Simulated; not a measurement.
# TbO2, PBEsol +U with spin-orbit coupling: a self-consistent calculation at fixed positions

Program: an electronic-structure code (development build), plane waves with its own PAW datasets. The cell is a known structure type with other elements put in, at an estimated volume, with no exact symmetry. It was generated, and needn't be a real material.

## Input

Lengths are in Å, energies in eV and positions fractional. Keys for the starting density, mixing and convergence are left out.

```yaml
crystal:
  lattice:
    - [0.0, 2.53893688, 2.53893688]
    - [2.53893688, 0.0, 2.53893688]
    - [2.53893688, 2.53893688, 0.0]
  atoms:
    - { symbol: Tb, position: [0.010151997, 0.003737793, 0.978530071] }
    - { symbol: O, position: [0.256976913, 0.242155605, 0.23556203] }
    - { symbol: O, position: [0.778759367, 0.715592999, 0.748983055] }
kpoints:
  mp_grid: { grid: [6, 6, 6], shift: [0.0, 0.0, 0.0] }
magnetization:
  noncollinear: true
  spin_orbit: true
scf:
  occupations: { method: fermi_dirac }
hamiltonian:
  pseudopotentials: { kind: paw_fr }
  xc: pbesol
  hubbard:
    projectors: all-electron-ortho-atomic
    sites: [{ species: Tb, l: f, u_eff: 2.33 }]
basis:
  ecutwfc: 420
```

## Result

- Free energy: -10967.4238 eV per cell, -3655.8079 eV per atom (its zero depends on the PAW datasets)
- Energy extrapolated to zero smearing: -10967.3667 eV per cell
- Valence electrons: 31
- k-points at the start of the run: 112
- Spin: spinor wavefunctions, with every site's spin moment under 0.01 μB

Electrons near each atom are the smooth valence density's integral over a sphere (radii in Å: Tb 1.40, O 0.95). The spheres may overlap, only waves up to 11 Å⁻¹ are summed, and the values aren't ionic charges.

| Atom | Electrons |
|---|---|
| Tb 1 | 17.37 |
| O 2 | 5.72 |
| O 3 | 5.73 |

Eigenvalues of the Hubbard occupation matrices (spin and orbital together):

- Tb 1 4f: 0.07 0.07 0.07 0.07 0.17 0.17 0.75 0.75 0.99 0.99 0.99 0.99 0.99 0.99

Long-wave Fourier components of the smooth valence density, as its integral over the cell times exp(-iG·r), in electrons:

| h k l | d, Å | Re | Im |
|---|---|---|---|
| 0 0 1 | 2.932 | 11.6 | 1.54 |
| 0 1 0 | 2.932 | 10.6 | -0.35 |
| 1 0 0 | 2.932 | 11.9 | -0.79 |
| 1 1 1 | 2.932 | 11.1 | 0.53 |
| 0 1 1 | 2.539 | 2.10 | -0.33 |
| 1 0 1 | 2.539 | 2.06 | 1.22 |
| 1 1 0 | 2.539 | 1.99 | -1.04 |
| 0 1 -1 | 1.795 | 11.4 | -0.57 |
| 1 0 -1 | 1.795 | 11.3 | -2.08 |
| 1 1 2 | 1.795 | 11.4 | 1.76 |
| 1 2 1 | 1.795 | 11.4 | 1.19 |
| 1 -1 0 | 1.795 | 11.3 | -1.50 |
| 2 1 1 | 1.795 | 11.5 | -0.32 |
| 0 1 2 | 1.531 | 4.59 | 1.15 |

A later search on this cell and these settings reached a state 1842 meV per atom lower, so the state above isn't the ground state. An open f shell has many self-consistent states, and a run often ends in a higher one.
